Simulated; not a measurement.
# Ce2Co2O3Se2Pd2B2Ba, r2SCAN: a self-consistent calculation at fixed positions

Program: an electronic-structure code (development build), plane waves with its own PAW datasets. The cell is a stack of two films. It was generated, and needn't be a real material.

## Input

Lengths are in Å, energies in eV and positions fractional. Keys for the starting density, mixing and convergence are left out.

```yaml
crystal:
  lattice:
    - [4.002346, 0.019283, 0.003244]
    - [0.019283, 4.009366, 0.012845]
    - [0.012533, 0.049625, 15.481456]
  atoms:
    - { symbol: Ce, position: [0.848558, 0.599027, 0.553935] }
    - { symbol: Ce, position: [0.337415, 0.129844, 0.392719] }
    - { symbol: Co, position: [0.88487, 0.096445, 0.166428] }
    - { symbol: Co, position: [0.264775, 0.634829, 0.163747] }
    - { symbol: O, position: [0.279477, 0.618812, 0.475125] }
    - { symbol: O, position: [0.86337, 0.105865, 0.47164] }
    - { symbol: O, position: [0.317866, 0.08126, 0.173262] }
    - { symbol: Se, position: [0.805198, 0.60145, 0.058923] }
    - { symbol: Se, position: [0.831667, 0.609926, 0.285817] }
    - { symbol: Pd, position: [0.110921, 0.467862, 0.945023] }
    - { symbol: Pd, position: [0.566761, 0.928544, 0.933429] }
    - { symbol: B, position: [0.571767, 0.451632, 0.84835] }
    - { symbol: B, position: [0.547544, 0.420203, 0.674739] }
    - { symbol: Ba, position: [0.069125, 0.951179, 0.762942] }
kpoints:
  mp_grid: { grid: [5, 5, 2], shift: [0.0, 0.5, 0.5] }
magnetization:
  spin_polarized: false
scf:
  occupations: { method: fermi_dirac }
  lower_state_search: standard
hamiltonian:
  pseudopotentials: { kind: paw }
  xc: r2scan
basis:
  ecutwfc: 500
```

## Result

- Free energy: -56356.8255 eV per cell, -4025.4875 eV per atom (its zero depends on the PAW datasets)
- Energy extrapolated to zero smearing: -56356.5456 eV per cell
- Valence electrons: 160
- k-points at the start of the run: 25
- Spin: not polarised

Electrons near each atom are the smooth valence density's integral over a sphere (radii in Å: Ce 1.40, Co 1.39, O 0.95, Se 1.40, Pd 1.40, B 1.15, Ba 1.40). The spheres may overlap, only waves up to 11 Å⁻¹ are summed, and the values aren't ionic charges.

| Atom | Electrons |
|---|---|
| Ce 1 | 9.50 |
| Ce 2 | 9.29 |
| Co 3 | 17.00 |
| Co 4 | 16.89 |
| O 5 | 5.76 |
| O 6 | 5.74 |
| O 7 | 5.75 |
| Se 8 | 15.34 |
| Se 9 | 15.07 |
| Pd 10 | 17.50 |
| Pd 11 | 17.32 |
| B 12 | 2.36 |
| B 13 | 2.41 |
| Ba 14 | 7.42 |

Long-wave Fourier components of the smooth valence density, as its integral over the cell times exp(-iG·r), in electrons:

| h k l | d, Å | Re | Im |
|---|---|---|---|
| 0 0 1 | 15.481 | 33.4 | -32.8 |
| 0 0 2 | 7.741 | 13.3 | -4.46 |
| 0 0 3 | 5.160 | -20.1 | 14.3 |
| 0 1 0 | 4.009 | -13.6 | 18.4 |
| 1 0 0 | 4.002 | 19.7 | 8.18 |
| 0 1 1 | 3.887 | 0.53 | 13.1 |
| 1 0 1 | 3.876 | 4.97 | -9.78 |
| 0 1 -1 | 3.875 | -8.42 | 3.54 |
| 1 0 -1 | 3.873 | -1.54 | 11.9 |
| 0 0 4 | 3.870 | -0.52 | 35.1 |
| 0 1 2 | 3.569 | -4.83 | 7.45 |
| 1 0 2 | 3.557 | 0.44 | -9.15 |
| 1 0 -2 | 3.553 | -9.03 | 15.3 |
| 0 1 -2 | 3.551 | -14.9 | -3.56 |

This state isn't known to be the ground state.
